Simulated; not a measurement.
# BAu2In, HSE06 with spin-orbit coupling: a self-consistent calculation at fixed positions

Program: an electronic-structure code (development build), plane waves with its own PAW datasets. The cell is a known structure type with other elements put in, then strained and with its atoms displaced. It was generated, and needn't be a real material.

## Input

Lengths are in Å, energies in eV and positions fractional. Keys for the starting density, mixing and convergence are left out.

```yaml
crystal:
  lattice:
    - [0.014131, 3.085719, 3.055016]
    - [3.297383, -0.081184, 3.150332]
    - [3.198745, 3.082396, 0.017454]
  atoms:
    - { symbol: B, position: [0.524706, 0.475433, 0.529761] }
    - { symbol: Au, position: [0.294941, 0.230155, 0.229527] }
    - { symbol: Au, position: [0.740051, 0.756987, 0.757436] }
    - { symbol: In, position: [0.005501, 0.004439, 0.98198] }
kpoints:
  mp_grid: { grid: [3, 3, 3], shift: [0, 0, 0] }
magnetization:
  noncollinear: true
  spin_orbit: true
scf:
  occupations: { method: fermi_dirac, width: 0.0344 }
hamiltonian:
  pseudopotentials: { kind: paw_fr }
  xc: hse06
basis:
  ecutwfc: 420
```

## Result

The hybrid ran on the mesh above. Its free energy and density were then corrected to a 5×5×5 mesh, by adding the change that a PBE run showed between the two meshes.

- Free energy: -32083.4636 eV per cell, -8020.8659 eV per atom (its zero depends on the PAW datasets)
- Valence electrons: 54
- k-points at the start of the run: 14
- Spin: spinor wavefunctions, with every site's spin moment under 0.01 μB

Electrons near each atom are the smooth valence density's integral over a sphere (radii in Å: B 1.15, Au 1.40, In 1.40). The spheres may overlap, only waves up to 11 Å⁻¹ are summed, and the values aren't ionic charges.

| Atom | Electrons |
|---|---|
| B 1 | 2.21 |
| Au 2 | 18.01 |
| Au 3 | 17.98 |
| In 4 | 11.74 |

Long-wave Fourier components of the smooth valence density, as its integral over the cell times exp(-iG·r), in electrons:

| h k l | d, Å | Re | Im |
|---|---|---|---|
| 0 1 0 | 3.744 | 9.54 | -0.41 |
| 1 1 1 | 3.618 | 7.09 | 0.73 |
| 1 0 0 | 3.595 | 2.45 | 0.46 |
| 0 0 1 | 3.595 | 9.33 | 1.36 |
| 0 1 1 | 3.239 | -15.1 | -1.36 |
| 1 0 1 | 3.123 | -15.1 | 1.85 |
| 1 1 0 | 3.092 | -14.9 | 1.18 |
| 1 -1 0 | 2.278 | 22.7 | -2.71 |
| 1 2 1 | 2.277 | 23.4 | 0.31 |
| 0 1 -1 | 2.224 | 22.6 | -0.63 |
| 1 1 2 | 2.220 | 22.4 | 0.94 |
| 1 0 -1 | 2.198 | 21.4 | -3.17 |
| 2 1 1 | 2.171 | 21.4 | -2.25 |
| 0 2 1 | 1.977 | 0.80 | -0.20 |

This state isn't known to be the ground state.
